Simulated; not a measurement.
# Fe2PrGe2, PBE: a self-consistent calculation at fixed positions

Program: an electronic-structure code (development build), plane waves with its own PAW datasets. The cell matches entry 1539678 of the Crystallography Open Database, at 0.994 times its volume per atom.

## Input

Lengths are in Å, energies in eV and positions fractional. Keys for the starting density, mixing and convergence are left out.

```yaml
crystal:
  lattice:
    - [0.0, 4.047051, 0.0]
    - [4.047051, 0.0, 0.0]
    - [2.023526, 2.023526, -5.259669]
  atoms:
    - { symbol: Fe, position: [0.75, 0.25, 0.5] }
    - { symbol: Fe, position: [0.25, 0.75, 0.5] }
    - { symbol: Pr, position: [0.0, 0.0, 0.0] }
    - { symbol: Ge, position: [0.378, 0.378, 0.244] }
    - { symbol: Ge, position: [0.622, 0.622, 0.756] }
kpoints:
  mp_grid: { grid: [5, 5, 4], shift: [0.5, 0.5, 0.5] }
magnetization:
  spin_polarized: false
scf:
  occupations: { method: fermi_dirac }
  lower_state_search: "off"
hamiltonian:
  pseudopotentials: { kind: paw }
  xc: pbe
basis:
  ecutwfc: 420
```

## Result

- Free energy: -24487.0538 eV per cell, -4897.4108 eV per atom (its zero depends on the PAW datasets)
- Energy extrapolated to zero smearing: -24486.7921 eV per cell
- Valence electrons: 73
- k-points at the start of the run: 30
- Spin: not polarised

Electrons near each atom are the smooth valence density's integral over a sphere (radii in Å: Fe 1.40, Pr 1.40, Ge 1.40). The spheres may overlap, only waves up to 11 Å⁻¹ are summed, and the values aren't ionic charges.

| Atom | Electrons |
|---|---|
| Fe 1 | 15.77 |
| Fe 2 | 15.77 |
| Pr 3 | 10.49 |
| Ge 4 | 13.34 |
| Ge 5 | 13.34 |

Long-wave Fourier components of the smooth valence density, as its integral over the cell times exp(-iG·r), in electrons:

| h k l | d, Å | Re | Im |
|---|---|---|---|
| 0 0 1 | 5.260 | -18.0 | 0.00 |
| 0 1 0 | 3.777 | -8.27 | 0.00 |
| 0 1 1 | 3.777 | -8.27 | 0.00 |
| 1 0 0 | 3.777 | -8.27 | 0.00 |
| 1 0 1 | 3.777 | -8.27 | 0.00 |
| 1 1 1 | 2.862 | 1.70 | 0.00 |
| 1 -1 0 | 2.862 | 1.70 | 0.00 |
| 0 1 2 | 2.650 | 16.5 | 0.00 |
| 0 1 -1 | 2.650 | 16.5 | 0.00 |
| 1 0 2 | 2.650 | 16.5 | 0.00 |
| 1 0 -1 | 2.650 | 16.5 | 0.00 |
| 0 0 2 | 2.630 | 7.56 | 0.00 |
| 1 1 0 | 2.514 | 25.1 | 0.00 |
| 1 1 2 | 2.514 | 25.1 | 0.00 |

This state isn't known to be the ground state.
